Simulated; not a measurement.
# Ge2Ag2Nd2, PBE: a self-consistent calculation at fixed positions

Program: an electronic-structure code (development build), plane waves with its own PAW datasets. The cell is a known structure type with other elements put in, at an estimated volume. It was generated, and needn't be a real material.

## Input

Lengths are in Å, energies in eV and positions fractional. Keys for the starting density, mixing and convergence are left out.

```yaml
crystal:
  lattice:
    - [2.25880543, 3.91236583, 0.0]
    - [-2.25880543, 3.91236583, 0.0]
    - [0.0, 0.0, 7.82572259]
  atoms:
    - { symbol: Ge, position: [0.3333, 0.3334, 0.4582] }
    - { symbol: Ge, position: [0.6666, 0.6667, 0.9582] }
    - { symbol: Ag, position: [0.3333, 0.3334, 0.0014] }
    - { symbol: Ag, position: [0.6666, 0.6667, 0.5014] }
    - { symbol: Nd, position: [0.0, 0.0, 0.25], spin: 3.0 }
    - { symbol: Nd, position: [0.0, 0.0, 0.75], spin: -3.0 }
kpoints:
  mp_grid: { grid: [5, 5, 3], shift: [0.0, 0.0, 0.5] }
magnetization:
  spin_polarized: true
scf:
  occupations: { method: fermi_dirac, width: 0.0333 }
hamiltonian:
  pseudopotentials: { kind: paw }
  xc: pbe
basis:
  ecutwfc: 420
```

## Result

- Free energy: -38436.3721 eV per cell, -6406.0620 eV per atom (its zero depends on the PAW datasets)
- Energy extrapolated to zero smearing: -38436.3639 eV per cell
- Valence electrons: 94
- k-points at the start of the run: 38
- Spin: collinear
- Total spin moment of the cell: about 0.0 μB

Electrons near each atom are the smooth valence density's integral over a sphere (radii in Å: Ge 1.40, Ag 1.40, Nd 1.40). The spheres may overlap, only waves up to 11 Å⁻¹ are summed, and the values aren't ionic charges. The spin moments are the program's own, from other spheres that don't overlap.

| Atom | Electrons | Spin moment, μB |
|---|---|---|
| Ge 1 | 13.00 | -0.01 |
| Ge 2 | 13.00 | 0.01 |
| Ag 3 | 18.20 | 0.00 |
| Ag 4 | 18.20 | 0.00 |
| Nd 5 | 11.51 | 3.23 |
| Nd 6 | 11.51 | -3.23 |

Long-wave Fourier components of the smooth valence density, as the integral over the cell of the density times exp(-iG·r), in electrons:

| h k l | d, Å | Re | Im |
|---|---|---|---|
| 0 0 2 | 3.913 | 31.4 | 10.7 |
| 1 1 0 | 3.912 | -8.66 | 0.00 |
| 0 1 0 | 3.912 | -8.67 | 0.01 |
| 1 0 0 | 3.912 | -8.67 | -0.01 |
| 1 1 1 | 3.499 | 5.00 | 6.51 |
| 1 1 -1 | 3.499 | -5.00 | 6.51 |
| 0 1 1 | 3.499 | -5.00 | -6.51 |
| 0 1 -1 | 3.499 | 5.00 | -6.51 |
| 1 0 1 | 3.499 | -5.00 | -6.51 |
| 1 0 -1 | 3.499 | 5.00 | -6.51 |
| 1 1 2 | 2.767 | -31.5 | -4.40 |
| 1 1 -2 | 2.767 | -31.5 | 4.40 |
| 0 1 2 | 2.767 | -31.6 | -4.40 |
| 0 1 -2 | 2.767 | -31.6 | 4.41 |

This state isn't known to be the ground state. An open f shell has many self-consistent states, and a run often ends in a higher one.
